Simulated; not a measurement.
# Ru3B2Gd, a composed functional: a self-consistent calculation at fixed positions

Program: an electronic-structure code (development build), plane waves with its own PAW datasets. The cell is a slab in vacuum. It was generated, and needn't be a real material.

## Input

Lengths are in Å, energies in eV and positions fractional. Keys for the starting density, mixing and convergence are left out.

```yaml
crystal:
  lattice:
    - [5.420882, 0.0, 0.0]
    - [-0.048793, -3.01029, 0.0]
    - [0.0, 0.0, 20.23649853]
  atoms:
    - { symbol: Ru, position: [0.851105, 0.450501, 0.53249837] }
    - { symbol: Ru, position: [0.567008, 0.509964, 0.42003314] }
    - { symbol: Ru, position: [0.361341, 0.455956, 0.53791932] }
    - { symbol: B, position: [0.594707, 0.080774, 0.49698847] }
    - { symbol: B, position: [0.09662, 0.959139, 0.57996686] }
    - { symbol: Gd, position: [0.108821, 0.037266, 0.42013382] }
kpoints:
  mp_grid: { grid: [4, 6, 1], shift: [0.5, 0.0, 0.0] }
magnetization:
  spin_polarized: false
scf:
  occupations: { method: fermi_dirac, width: 0.0838 }
  lower_state_search: "off"
hamiltonian:
  pseudopotentials: { kind: paw }
  xc:
    exchange: { pbe: { weight: 1.0, kappa: 0.473, mu: 0.1856 } }
    correlation: pbe
efield:
  axis: 3
  dipole_correction: true
  amplitude: -0.105
basis:
  ecutwfc: 420
```

## Result

- Free energy: -27120.6058 eV per cell, -4520.1010 eV per atom (its zero depends on the PAW datasets)
- Energy extrapolated to zero smearing: -27120.2778 eV per cell
- Valence electrons: 72
- k-points at the start of the run: 12
- Spin: not polarised

Electrons near each atom are the smooth valence density's integral over a sphere (radii in Å: Ru 1.40, B 1.15, Gd 1.40). The spheres may overlap, only waves up to 11 Å⁻¹ are summed, and the values aren't ionic charges.

| Atom | Electrons |
|---|---|
| Ru 1 | 15.46 |
| Ru 2 | 15.23 |
| Ru 3 | 15.47 |
| B 4 | 3.62 |
| B 5 | 2.61 |
| Gd 6 | 16.01 |

Long-wave Fourier components of the smooth valence density, as its integral over the cell times exp(-iG·r), in electrons:

| h k l | d, Å | Re | Im |
|---|---|---|---|
| 0 0 1 | 20.236 | -65.7 | -7.79 |
| 0 0 2 | 10.118 | 49.1 | 11.8 |
| 0 0 3 | 6.745 | -27.3 | -10.1 |
| 1 0 0 | 5.420 | -1.73 | -3.24 |
| 1 0 1 | 5.236 | 0.77 | 3.55 |
| 1 0 -1 | 5.236 | 2.63 | 1.52 |
| 0 0 4 | 5.059 | 6.45 | 3.04 |
| 1 0 2 | 4.778 | -0.02 | -2.27 |
| 1 0 -2 | 4.778 | -3.20 | 0.94 |
| 1 0 3 | 4.225 | -0.33 | -0.15 |
| 1 0 -3 | 4.225 | 3.27 | -3.30 |
| 0 0 5 | 4.047 | 8.99 | 7.21 |
| 1 0 4 | 3.698 | 0.28 | 2.85 |
| 1 0 -4 | 3.698 | -2.75 | 4.94 |

This state isn't known to be the ground state.
